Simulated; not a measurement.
# Nb4Se8Ga, PBE: a self-consistent calculation at fixed positions

Program: an electronic-structure code (development build), plane waves with its own PAW datasets. The cell matches entry 1008802 of the Crystallography Open Database, at 1.040 times its volume per atom.

## Input

Lengths are in Å, energies in eV and positions fractional. Keys for the starting density, mixing and convergence are left out.

```yaml
crystal:
  lattice:
    - [0.0, 5.279216, 5.279216]
    - [5.279216, 0.0, 5.279216]
    - [5.279216, 5.279216, 0.0]
  atoms:
    - { symbol: Nb, position: [0.3969, 0.3969, 0.3969] }
    - { symbol: Nb, position: [0.8093, 0.3969, 0.3969] }
    - { symbol: Nb, position: [0.3969, 0.3969, 0.8093] }
    - { symbol: Nb, position: [0.3969, 0.8093, 0.3969] }
    - { symbol: Se, position: [0.6357, 0.6357, 0.6357] }
    - { symbol: Se, position: [0.0929, 0.6357, 0.6357] }
    - { symbol: Se, position: [0.6357, 0.6357, 0.0929] }
    - { symbol: Se, position: [0.6357, 0.0929, 0.6357] }
    - { symbol: Se, position: [0.1344, 0.1344, 0.1344] }
    - { symbol: Se, position: [0.5968, 0.1344, 0.1344] }
    - { symbol: Se, position: [0.1344, 0.1344, 0.5968] }
    - { symbol: Se, position: [0.1344, 0.5968, 0.1344] }
    - { symbol: Ga, position: [0.0, 0.0, 0.0] }
kpoints:
  mp_grid: { grid: [3, 3, 3], shift: [0.0, 0.0, 0.0] }
magnetization:
  spin_polarized: false
scf:
  occupations: { method: fermi_dirac }
  lower_state_search: "off"
hamiltonian:
  pseudopotentials: { kind: paw }
  xc: pbe
basis:
  ecutwfc: 420
```

## Result

- Free energy: -65755.5737 eV per cell, -5058.1211 eV per atom (its zero depends on the PAW datasets)
- Energy extrapolated to zero smearing: -65755.4620 eV per cell
- Valence electrons: 193
- k-points at the start of the run: 4
- Spin: not polarised

Electrons near each atom are the smooth valence density's integral over a sphere (radii in Å: Nb 1.40, Se 1.40, Ga 1.40). The spheres may overlap, only waves up to 11 Å⁻¹ are summed, and the values aren't ionic charges.

| Atom | Electrons |
|---|---|
| Nb 1 | 11.29 |
| Nb 2 | 11.29 |
| Nb 3 | 11.29 |
| Nb 4 | 11.29 |
| Se 5 | 15.16 |
| Se 6 | 15.16 |
| Se 7 | 15.16 |
| Se 8 | 15.16 |
| Se 9 | 15.09 |
| Se 10 | 15.09 |
| Se 11 | 15.09 |
| Se 12 | 15.09 |
| Ga 13 | 12.06 |

Long-wave Fourier components of the smooth valence density, as its integral over the cell times exp(-iG·r), in electrons:

| h k l | d, Å | Re | Im |
|---|---|---|---|
| 0 0 1 | 6.096 | -9.97 | -8.94 |
| 0 1 0 | 6.096 | -9.97 | -8.94 |
| 1 0 0 | 6.096 | -9.97 | -8.94 |
| 1 1 1 | 6.096 | -9.97 | 8.94 |
| 0 1 1 | 5.279 | 8.45 | 0.00 |
| 1 0 1 | 5.279 | 8.45 | 0.00 |
| 1 1 0 | 5.279 | 8.45 | 0.00 |
| 0 1 -1 | 3.733 | 13.9 | 0.00 |
| 1 0 -1 | 3.733 | 13.9 | 0.00 |
| 1 1 2 | 3.733 | 13.9 | 0.00 |
| 1 -1 0 | 3.733 | 13.9 | 0.00 |
| 1 2 1 | 3.733 | 13.9 | 0.00 |
| 2 1 1 | 3.733 | 13.9 | 0.00 |
| 0 1 2 | 3.183 | 15.8 | -10.0 |

This state isn't known to be the ground state.
